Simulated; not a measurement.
# Br6Ti2Cs2, PBE: a self-consistent calculation at fixed positions

Program: an electronic-structure code (development build), plane waves with its own PAW datasets. The cell is disordered. It was generated, and needn't be a real material.

## Input

Lengths are in Å, energies in eV and positions fractional. Keys for the starting density, mixing and convergence are left out.

```yaml
crystal:
  lattice:
    - [8.036353, 0.064649, -0.060681]
    - [0.409263, 6.890516, 0.223777]
    - [0.311834, -1.603936, 6.080741]
  atoms:
    - { symbol: Br, position: [0.405128, 0.259423, 0.252128] }
    - { symbol: Br, position: [0.152754, 0.157713, 0.972277] }
    - { symbol: Br, position: [0.19728, 0.554471, 0.992243] }
    - { symbol: Br, position: [0.368205, 0.824904, 0.83207] }
    - { symbol: Br, position: [0.634363, 0.6414, 0.577074] }
    - { symbol: Br, position: [0.18417, 0.297514, 0.598879] }
    - { symbol: Ti, position: [0.841744, 0.313116, 0.252134] }
    - { symbol: Ti, position: [0.456441, 0.83047, 0.273235] }
    - { symbol: Cs, position: [0.030551, 0.787154, 0.514414] }
    - { symbol: Cs, position: [0.608054, 0.201599, 0.739024] }
kpoints:
  mp_grid: { grid: [3, 3, 3], shift: [0.5, 0.0, 0.5] }
magnetization:
  spin_polarized: false
scf:
  occupations: { method: fermi_dirac }
  lower_state_search: "off"
hamiltonian:
  pseudopotentials: { kind: paw }
  xc: pbe
basis:
  ecutwfc: 420
```

## Result

- Free energy: -33037.7894 eV per cell, -3303.7789 eV per atom (its zero depends on the PAW datasets)
- Energy extrapolated to zero smearing: -33037.4547 eV per cell
- Valence electrons: 84
- k-points at the start of the run: 14
- Spin: not polarised

Electrons near each atom are the smooth valence density's integral over a sphere (radii in Å: Br 1.40, Ti 1.40, Cs 1.40). The spheres may overlap, only waves up to 11 Å⁻¹ are summed, and the values aren't ionic charges.

| Atom | Electrons |
|---|---|
| Br 1 | 6.07 |
| Br 2 | 6.11 |
| Br 3 | 6.10 |
| Br 4 | 6.15 |
| Br 5 | 6.09 |
| Br 6 | 6.11 |
| Ti 7 | 10.35 |
| Ti 8 | 10.36 |
| Cs 9 | 6.70 |
| Cs 10 | 6.70 |

Long-wave Fourier components of the smooth valence density, as the integral over the cell of the density times exp(-iG·r), in electrons:

| h k l | d, Å | Re | Im |
|---|---|---|---|
| 1 0 0 | 8.006 | -8.35 | -10.7 |
| 0 1 0 | 6.717 | -0.75 | -5.08 |
| 0 0 1 | 6.133 | -4.27 | -6.75 |
| 1 1 0 | 5.355 | -0.97 | -12.3 |
| 0 1 -1 | 5.136 | 4.18 | -7.23 |
| 1 0 1 | 5.007 | 4.48 | -7.85 |
| 1 -1 0 | 4.959 | -11.6 | 4.52 |
| 1 0 -1 | 4.741 | -4.06 | -10.3 |
| 1 1 -1 | 4.347 | 12.2 | -0.34 |
| 1 -1 1 | 4.299 | -2.00 | 15.2 |
| 0 1 1 | 4.096 | -1.71 | -4.08 |
| 2 0 0 | 4.003 | 2.33 | 0.14 |
| 1 1 1 | 3.780 | -8.50 | -1.26 |
| 2 1 0 | 3.563 | 7.85 | 14.6 |

This state isn't known to be the ground state.
